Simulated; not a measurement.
# Se4Ni3, PBE +U: a self-consistent calculation at fixed positions

Program: an electronic-structure code (development build), plane waves with its own PAW datasets. The cell is a known structure type with other elements put in, at an estimated volume. It was generated, and needn't be a real material.

## Input

Lengths are in Å, energies in eV and positions fractional. Keys for the starting density, mixing and convergence are left out.

```yaml
crystal:
  lattice:
    - [0.0, 3.36064813, 0.0]
    - [6.42773648, -1.68032357, 0.0]
    - [2.65720216, 0.0, -5.40253015]
  symmetry: { detect: false, time_reversal: true }
  atoms:
    - { symbol: Se, position: [0.6386, 0.2772, 0.0249] }
    - { symbol: Se, position: [0.3614, 0.7228, 0.9751] }
    - { symbol: Ni, position: [0.0, 0.0, 0.0], spin: 2.0 }
    - { symbol: Ni, position: [0.2558, 0.5116, 0.693], spin: 2.0 }
    - { symbol: Ni, position: [0.7442, 0.4884, 0.307], spin: 2.0 }
    - { symbol: Se, position: [0.109, 0.218, 0.5497] }
    - { symbol: Se, position: [0.891, 0.782, 0.4503] }
kpoints:
  mp_grid: { grid: [6, 3, 4], shift: [0.0, 0.5, 0.0] }
magnetization:
  spin_polarized: true
  magnetic_field: -2.57
scf:
  occupations: { method: fermi_dirac }
  lower_state_search: standard
hamiltonian:
  pseudopotentials: { kind: paw }
  xc: pbe
  hubbard:
    projectors: all-electron-ortho-atomic
    sites: [{ species: Ni, l: d, u_eff: 3.92 }]
basis:
  ecutwfc: 420
```

## Result

- Free energy: -39391.7307 eV per cell, -5627.3901 eV per atom (its zero depends on the PAW datasets)
- Energy extrapolated to zero smearing: -39391.6790 eV per cell
- Valence electrons: 118
- k-points at the start of the run: 38
- Spin: collinear
- Total spin moment of the cell: about -0.7 μB

Electrons near each atom are the smooth valence density's integral over a sphere (radii in Å: Se 1.40, Ni 1.38). The spheres may overlap, only waves up to 11 Å⁻¹ are summed, and the values aren't ionic charges. The spin moments are the program's own, from other spheres that don't overlap.

| Atom | Electrons | Spin moment, μB |
|---|---|---|
| Se 1 | 15.05 | 0.00 |
| Se 2 | 15.04 | 0.04 |
| Ni 3 | 17.70 | -0.77 |
| Ni 4 | 17.75 | 0.86 |
| Ni 5 | 17.75 | -0.80 |
| Se 6 | 15.08 | 0.02 |
| Se 7 | 15.09 | -0.03 |

Long-wave Fourier components of the smooth valence density, as its integral over the cell times exp(-iG·r), in electrons:

| h k l | d, Å | Re | Im |
|---|---|---|---|
| 0 1 0 | 5.768 | -15.6 | 0.00 |
| 0 0 1 | 5.402 | 5.84 | 0.00 |
| 0 1 1 | 5.271 | 19.5 | -0.01 |
| 0 1 -1 | 3.285 | 14.4 | 0.00 |
| 1 0 0 | 3.227 | 15.9 | 0.00 |
| 1 -1 0 | 3.227 | 15.9 | -0.01 |
| 0 2 1 | 3.197 | 10.7 | 0.00 |
| 0 1 2 | 3.009 | 16.4 | -0.01 |
| 1 0 1 | 2.934 | 16.3 | 0.00 |
| 1 -1 -1 | 2.934 | 16.3 | 0.00 |
| 0 2 0 | 2.884 | 0.37 | 0.00 |
| 0 0 2 | 2.701 | 29.0 | 0.01 |
| 0 2 2 | 2.635 | -43.7 | 0.00 |
| 1 0 -1 | 2.631 | -44.1 | 0.00 |

This state isn't known to be the ground state.
